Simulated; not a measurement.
# Ba2F2Zn2Sb2, PBE: a self-consistent calculation at fixed positions

Program: an electronic-structure code (development build), plane waves with its own PAW datasets. The cell matches entry 7203813 of the Crystallography Open Database, at 1.028 times its volume per atom.

## Input

Lengths are in Å, energies in eV and positions fractional. Keys for the starting density, mixing and convergence are left out.

```yaml
crystal:
  lattice:
    - [4.48009, 0.0, 0.0]
    - [0.0, 4.48009, 0.0]
    - [0.0, 0.0, 9.870874]
  atoms:
    - { symbol: Ba, position: [0.75, 0.75, 0.35079] }
    - { symbol: Ba, position: [0.25, 0.25, 0.64921] }
    - { symbol: F, position: [0.25, 0.75, 0.5] }
    - { symbol: F, position: [0.75, 0.25, 0.5] }
    - { symbol: Zn, position: [0.25, 0.75, 0.0] }
    - { symbol: Zn, position: [0.75, 0.25, 0.0] }
    - { symbol: Sb, position: [0.25, 0.25, 0.16604] }
    - { symbol: Sb, position: [0.75, 0.75, 0.83396] }
kpoints:
  mp_grid: { grid: [4, 4, 2], shift: [0.5, 0.5, 0.5] }
magnetization:
  spin_polarized: false
scf:
  occupations: { method: fermi_dirac }
  lower_state_search: "off"
hamiltonian:
  pseudopotentials: { kind: paw }
  xc: pbe
basis:
  ecutwfc: 420
```

## Result

- Free energy: -33131.8948 eV per cell, -4141.4869 eV per atom (its zero depends on the PAW datasets)
- Energy extrapolated to zero smearing: -33131.8946 eV per cell
- Valence electrons: 88
- k-points at the start of the run: 3
- Spin: not polarised

Electrons near each atom are the smooth valence density's integral over a sphere (radii in Å: Ba 1.40, F 0.96, Zn 1.40, Sb 1.40). The spheres may overlap, only waves up to 11 Å⁻¹ are summed, and the values aren't ionic charges.

| Atom | Electrons |
|---|---|
| Ba 1 | 7.36 |
| Ba 2 | 7.36 |
| F 3 | 6.69 |
| F 4 | 6.69 |
| Zn 5 | 11.15 |
| Zn 6 | 11.15 |
| Sb 7 | 13.19 |
| Sb 8 | 13.19 |

Long-wave Fourier components of the smooth valence density, as its integral over the cell times exp(-iG·r), in electrons:

| h k l | d, Å | Re | Im |
|---|---|---|---|
| 0 0 1 | 9.871 | 13.1 | 0.00 |
| 0 0 2 | 4.935 | 17.7 | 0.00 |
| 0 1 1 | 4.080 | -10.6 | 0.00 |
| 0 1 -1 | 4.080 | 10.6 | 0.00 |
| 1 0 1 | 4.080 | -10.6 | 0.00 |
| 1 0 -1 | 4.080 | 10.6 | 0.00 |
| 0 1 2 | 3.317 | -24.5 | 0.00 |
| 0 1 -2 | 3.317 | 24.5 | 0.00 |
| 1 0 2 | 3.317 | -24.5 | 0.00 |
| 1 0 -2 | 3.317 | 24.5 | 0.00 |
| 0 0 3 | 3.290 | -5.49 | 0.00 |
| 1 1 0 | 3.168 | 2.58 | 0.00 |
| 1 -1 0 | 3.168 | -2.58 | 0.00 |
| 1 1 1 | 3.016 | 0.91 | 0.00 |

This state isn't known to be the ground state.
